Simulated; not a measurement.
# H5Sn4Si6, a composed functional: a self-consistent calculation at fixed positions

Program: an electronic-structure code (development build), plane waves with its own PAW datasets. The cell is a crystal's, with a point defect. It was generated, and needn't be a real material.

## Input

Lengths are in Å, energies in eV and positions fractional. Keys for the starting density, mixing and convergence are left out.

```yaml
crystal:
  lattice:
    - [4.671674, 0.020845, 0.000866]
    - [-1.210369, 6.230398, -0.000497]
    - [-2.073671, -1.935794, 6.987946]
  atoms:
    - { symbol: H, position: [0.034461, 0.300755, 0.403249] }
    - { symbol: H, position: [0.9574, 0.685039, 0.588491] }
    - { symbol: H, position: [0.139069, 0.327008, 0.06678] }
    - { symbol: H, position: [0.862997, 0.675359, 0.943155] }
    - { symbol: H, position: [0.630069, 0.976286, 0.780447] }
    - { symbol: Sn, position: [0.060644, 0.639498, 0.269873] }
    - { symbol: Sn, position: [0.921869, 0.348476, 0.719752] }
    - { symbol: Sn, position: [0.421722, 0.685737, 0.043067] }
    - { symbol: Sn, position: [0.599965, 0.333336, 0.966699] }
    - { symbol: Si, position: [0.275166, 0.047768, 0.532579] }
    - { symbol: Si, position: [0.712282, 0.944598, 0.462386] }
    - { symbol: Si, position: [0.55083, 0.409455, 0.357115] }
    - { symbol: Si, position: [0.455868, 0.581157, 0.655051] }
    - { symbol: Si, position: [0.809508, 0.02155, 0.109326] }
    - { symbol: Si, position: [0.165334, 0.965706, 0.872739] }
kpoints:
  mp_grid: { grid: [4, 3, 3], shift: [0.5, 0.5, 0.5] }
magnetization:
  spin_polarized: false
scf:
  occupations: { method: gaussian, width: 0.0507 }
  lower_state_search: "off"
hamiltonian:
  pseudopotentials: { kind: paw }
  xc: { exchange: rpw86, correlation: lyp }
total_charge: 1
basis:
  ecutwfc: 420
```

## Result

- Free energy: -28241.8875 eV per cell, -1882.7925 eV per atom (its zero depends on the PAW datasets)
- Energy extrapolated to zero smearing: -28241.8853 eV per cell
- Valence electrons: 84
- k-points at the start of the run: 18
- Spin: not polarised

Electrons near each atom are the smooth valence density's integral over a sphere (radii in Å: H 0.66, Sn 1.40, Si 1.40). The spheres may overlap, only waves up to 11 Å⁻¹ are summed, and the values aren't ionic charges.

| Atom | Electrons |
|---|---|
| H 1 | 0.58 |
| H 2 | 0.59 |
| H 3 | 0.62 |
| H 4 | 0.63 |
| H 5 | 0.60 |
| Sn 6 | 12.38 |
| Sn 7 | 12.36 |
| Sn 8 | 12.64 |
| Sn 9 | 12.58 |
| Si 10 | 3.22 |
| Si 11 | 3.23 |
| Si 12 | 3.06 |
| Si 13 | 3.07 |
| Si 14 | 3.22 |
| Si 15 | 3.08 |

Long-wave Fourier components of the smooth valence density, as its integral over the cell times exp(-iG·r), in electrons:

| h k l | d, Å | Re | Im |
|---|---|---|---|
| 0 0 1 | 6.988 | 15.3 | 0.25 |
| 0 1 0 | 6.011 | -19.5 | 0.41 |
| 0 1 -1 | 5.308 | -24.8 | -0.24 |
| 1 0 -1 | 4.380 | -7.93 | 1.38 |
| 1 0 0 | 4.340 | 0.27 | 3.09 |
| 0 1 1 | 4.055 | 11.0 | 2.58 |
| 1 -1 0 | 4.045 | -15.7 | 0.34 |
| 1 -1 -1 | 3.706 | 2.86 | 0.32 |
| 0 0 2 | 3.494 | 2.09 | -1.72 |
| 0 1 -2 | 3.445 | 1.67 | -0.92 |
| 1 1 -1 | 3.395 | -0.82 | -2.04 |
| 1 -1 1 | 3.326 | -1.81 | -0.21 |
| 1 0 -2 | 3.295 | -24.2 | 0.19 |
| 1 0 1 | 3.244 | -22.0 | 0.54 |

This state isn't known to be the ground state.
